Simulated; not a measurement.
# Si8Na8, PBE: a self-consistent calculation at fixed positions

Program: an electronic-structure code (development build), plane waves with its own PAW datasets. The cell is strained, with displaced atoms. It was generated, and needn't be a real material.

## Input

Lengths are in Å, energies in eV and positions fractional. Keys for the starting density, mixing and convergence are left out.

```yaml
crystal:
  lattice:
    - [0.012471, 6.610259, 0.01701]
    - [6.12806, -3.293551, -0.008193]
    - [-0.697617, 3.278474, -9.827333]
  atoms:
    - { symbol: Si, position: [0.376627, 0.948326, 0.825809] }
    - { symbol: Si, position: [0.230852, 0.51483, 0.672392] }
    - { symbol: Si, position: [0.569246, 0.03706, 0.230869] }
    - { symbol: Si, position: [0.78398, 0.447673, 0.323299] }
    - { symbol: Si, position: [0.217783, 0.876418, 0.630488] }
    - { symbol: Si, position: [0.951504, 0.643231, 0.834069] }
    - { symbol: Si, position: [0.853718, 0.149911, 0.383895] }
    - { symbol: Si, position: [0.106666, 0.30632, 0.132441] }
    - { symbol: Na, position: [0.757853, 0.333138, 0.60285] }
    - { symbol: Na, position: [0.988713, 0.193237, 0.815818] }
    - { symbol: Na, position: [0.353603, 0.670417, 0.336214] }
    - { symbol: Na, position: [0.025548, 0.850766, 0.134497] }
    - { symbol: Na, position: [0.450694, 0.681378, 0.937795] }
    - { symbol: Na, position: [0.682539, 0.830735, 0.565122] }
    - { symbol: Na, position: [0.538678, 0.306745, 0.042009] }
    - { symbol: Na, position: [0.251136, 0.168702, 0.495033] }
kpoints:
  mp_grid: { grid: [3, 3, 2], shift: [0.5, 0.5, 0.5] }
magnetization:
  spin_polarized: false
scf:
  occupations: { method: fermi_dirac }
  lower_state_search: "off"
hamiltonian:
  pseudopotentials: { kind: paw }
  xc: pbe
basis:
  ecutwfc: 420
```

## Result

- Free energy: -16974.3018 eV per cell, -1060.8939 eV per atom (its zero depends on the PAW datasets)
- Energy extrapolated to zero smearing: -16974.2859 eV per cell
- Valence electrons: 104
- k-points at the start of the run: 9
- Spin: not polarised

Electrons near each atom are the smooth valence density's integral over a sphere (radii in Å: Si 1.40, Na 1.40). The spheres may overlap, only waves up to 11 Å⁻¹ are summed, and the values aren't ionic charges.

| Atom | Electrons |
|---|---|
| Si 1 | 3.13 |
| Si 2 | 3.18 |
| Si 3 | 3.02 |
| Si 4 | 3.02 |
| Si 5 | 3.19 |
| Si 6 | 3.16 |
| Si 7 | 3.17 |
| Si 8 | 2.94 |
| Na 9 | 8.41 |
| Na 10 | 8.31 |
| Na 11 | 8.32 |
| Na 12 | 8.23 |
| Na 13 | 8.28 |
| Na 14 | 8.34 |
| Na 15 | 8.29 |
| Na 16 | 8.38 |

Long-wave Fourier components of the smooth valence density, as the integral over the cell of the density times exp(-iG·r), in electrons:

| h k l | d, Å | Re | Im |
|---|---|---|---|
| 0 0 1 | 9.836 | -4.49 | 3.67 |
| 0 1 0 | 6.119 | 2.33 | -2.36 |
| 1 0 0 | 5.644 | -3.67 | -2.63 |
| 1 -1 1 | 5.615 | -4.48 | -6.58 |
| 1 0 1 | 5.527 | -5.33 | 0.03 |
| 1 -1 0 | 5.526 | -0.76 | 6.76 |
| 0 1 -1 | 5.370 | -8.65 | 3.62 |
| 0 1 1 | 5.037 | 1.35 | 3.35 |
| 0 0 2 | 4.918 | 9.36 | -5.19 |
| 1 0 -1 | 4.440 | 4.10 | -7.42 |
| 1 -1 2 | 4.412 | -8.30 | -11.0 |
| 1 -1 -1 | 4.286 | 9.20 | -4.02 |
| 1 0 2 | 4.274 | -4.75 | -3.15 |
| 0 1 -2 | 3.974 | 4.27 | 0.13 |

This state isn't known to be the ground state.
